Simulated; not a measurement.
# Li2AuSn, r2SCAN: a self-consistent calculation at fixed positions

Program: an electronic-structure code (development build), plane waves with its own PAW datasets. The cell is a known structure type with other elements put in, at an estimated volume. It was generated, and needn't be a real material.

## Input

Lengths are in Å, energies in eV and positions fractional. Keys for the starting density, mixing and convergence are left out.

```yaml
crystal:
  lattice:
    - [0.0, 3.190518, 3.190518]
    - [3.190518, 0.0, 3.190518]
    - [3.190518, 3.190518, 0.0]
  atoms:
    - { symbol: Li, position: [0.25, 0.25, 0.25] }
    - { symbol: Li, position: [0.5, 0.5, 0.5] }
    - { symbol: Au, position: [0.75, 0.75, 0.75] }
    - { symbol: Sn, position: [0.0, 0.0, 0.0] }
kpoints:
  mp_grid: { grid: [5, 5, 5], shift: [0.0, 0.0, 0.0] }
magnetization:
  spin_polarized: false
scf:
  occupations: { method: fermi_dirac }
  lower_state_search: "off"
hamiltonian:
  pseudopotentials: { kind: paw }
  xc: r2scan
basis:
  ecutwfc: 500
```

## Result

- Free energy: -19614.6387 eV per cell, -4903.6597 eV per atom (its zero depends on the PAW datasets)
- Energy extrapolated to zero smearing: -19614.6244 eV per cell
- Valence electrons: 39
- k-points at the start of the run: 10
- Spin: not polarised

Electrons near each atom are the smooth valence density's integral over a sphere (radii in Å: Li 1.40, Au 1.40, Sn 1.40). The spheres may overlap, only waves up to 11 Å⁻¹ are summed, and the values aren't ionic charges.

| Atom | Electrons |
|---|---|
| Li 1 | 2.79 |
| Li 2 | 2.80 |
| Au 3 | 18.00 |
| Sn 4 | 12.40 |

Long-wave Fourier components of the smooth valence density, as its integral over the cell times exp(-iG·r), in electrons:

| h k l | d, Å | Re | Im |
|---|---|---|---|
| 0 0 1 | 3.684 | 7.46 | 11.6 |
| 0 1 0 | 3.684 | 7.46 | 11.6 |
| 1 0 0 | 3.684 | 7.46 | 11.6 |
| 1 1 1 | 3.684 | 7.46 | -11.6 |
| 0 1 1 | 3.191 | -3.74 | 0.00 |
| 1 0 1 | 3.191 | -3.74 | 0.00 |
| 1 1 0 | 3.191 | -3.74 | 0.00 |
| 0 1 -1 | 2.256 | 17.6 | 0.00 |
| 1 0 -1 | 2.256 | 17.6 | 0.00 |
| 1 1 2 | 2.256 | 17.6 | 0.00 |
| 1 -1 0 | 2.256 | 17.6 | 0.00 |
| 1 2 1 | 2.256 | 17.6 | 0.00 |
| 2 1 1 | 2.256 | 17.6 | 0.00 |
| 0 1 2 | 1.924 | 3.48 | -5.06 |

This state isn't known to be the ground state.
